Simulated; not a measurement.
# Dy3Al7H2, PBE: a self-consistent calculation at fixed positions

Program: an electronic-structure code (development build), plane waves with its own PAW datasets. The cell is a crystal's, with a point defect. It was generated, and needn't be a real material.

## Input

Lengths are in Å, energies in eV and positions fractional. Keys for the starting density, mixing and convergence are left out.

```yaml
crystal:
  lattice:
    - [2.667643, 4.538345, -0.087933]
    - [-2.716135, 4.566342, -0.064801]
    - [-0.020379, -3.174195, 8.34744]
  atoms:
    - { symbol: Dy, position: [0.023584, 0.964938, 0.98668] }
    - { symbol: Al, position: [0.141059, 0.1305, 0.411303] }
    - { symbol: Dy, position: [0.848895, 0.861877, 0.581552] }
    - { symbol: Dy, position: [0.557652, 0.0913, 0.274721] }
    - { symbol: Al, position: [0.553655, 0.580992, 0.226174] }
    - { symbol: Al, position: [0.103388, 0.578177, 0.256645] }
    - { symbol: Al, position: [0.408062, 0.91863, 0.756471] }
    - { symbol: Al, position: [0.935344, 0.397183, 0.744907] }
    - { symbol: Al, position: [0.415958, 0.409931, 0.743342] }
    - { symbol: Al, position: [0.46691, 0.544784, 0.492009] }
    - { symbol: H, position: [0.35935, 0.350669, 0.018621] }
    - { symbol: H, position: [0.667555, 0.655007, 0.982492] }
kpoints:
  mp_grid: { grid: [4, 4, 2], shift: [0.0, 0.5, 0.0] }
magnetization:
  spin_polarized: false
scf:
  occupations: { method: fermi_dirac }
  lower_state_search: "off"
hamiltonian:
  pseudopotentials: { kind: paw }
  xc: pbe
basis:
  ecutwfc: 420
```

## Result

- Free energy: -35598.1209 eV per cell, -2966.5101 eV per atom (its zero depends on the PAW datasets)
- Energy extrapolated to zero smearing: -35597.0971 eV per cell
- Valence electrons: 83
- k-points at the start of the run: 16
- Spin: not polarised

Electrons near each atom are the smooth valence density's integral over a sphere (radii in Å: Dy 1.40, Al 1.40, H 0.66). The spheres may overlap, only waves up to 11 Å⁻¹ are summed, and the values aren't ionic charges.

| Atom | Electrons |
|---|---|
| Dy 1 | 17.87 |
| Al 2 | 2.03 |
| Dy 3 | 18.12 |
| Dy 4 | 18.44 |
| Al 5 | 2.32 |
| Al 6 | 2.43 |
| Al 7 | 2.25 |
| Al 8 | 2.22 |
| Al 9 | 2.23 |
| Al 10 | 2.55 |
| H 11 | 0.54 |
| H 12 | 0.53 |

Long-wave Fourier components of the smooth valence density, as its integral over the cell times exp(-iG·r), in electrons:

| h k l | d, Å | Re | Im |
|---|---|---|---|
| 0 0 1 | 8.293 | -3.14 | -6.68 |
| 0 1 0 | 4.568 | 34.1 | 6.85 |
| 1 0 0 | 4.514 | 7.11 | 13.4 |
| 1 1 -1 | 4.503 | 12.8 | -20.9 |
| 0 1 -1 | 4.374 | 16.9 | 0.74 |
| 1 0 -1 | 4.359 | 10.0 | -31.9 |
| 1 1 0 | 4.228 | 2.74 | 26.3 |
| 0 0 2 | 4.146 | 5.13 | -4.86 |
| 1 1 -2 | 3.733 | 12.2 | -5.07 |
| 0 1 1 | 3.710 | -8.81 | -10.3 |
| 1 0 1 | 3.661 | 7.63 | 5.70 |
| 1 0 -2 | 3.425 | 20.3 | 7.58 |
| 0 1 -2 | 3.416 | -3.57 | 16.4 |
| 1 1 1 | 3.303 | 21.2 | -4.73 |

This state isn't known to be the ground state.
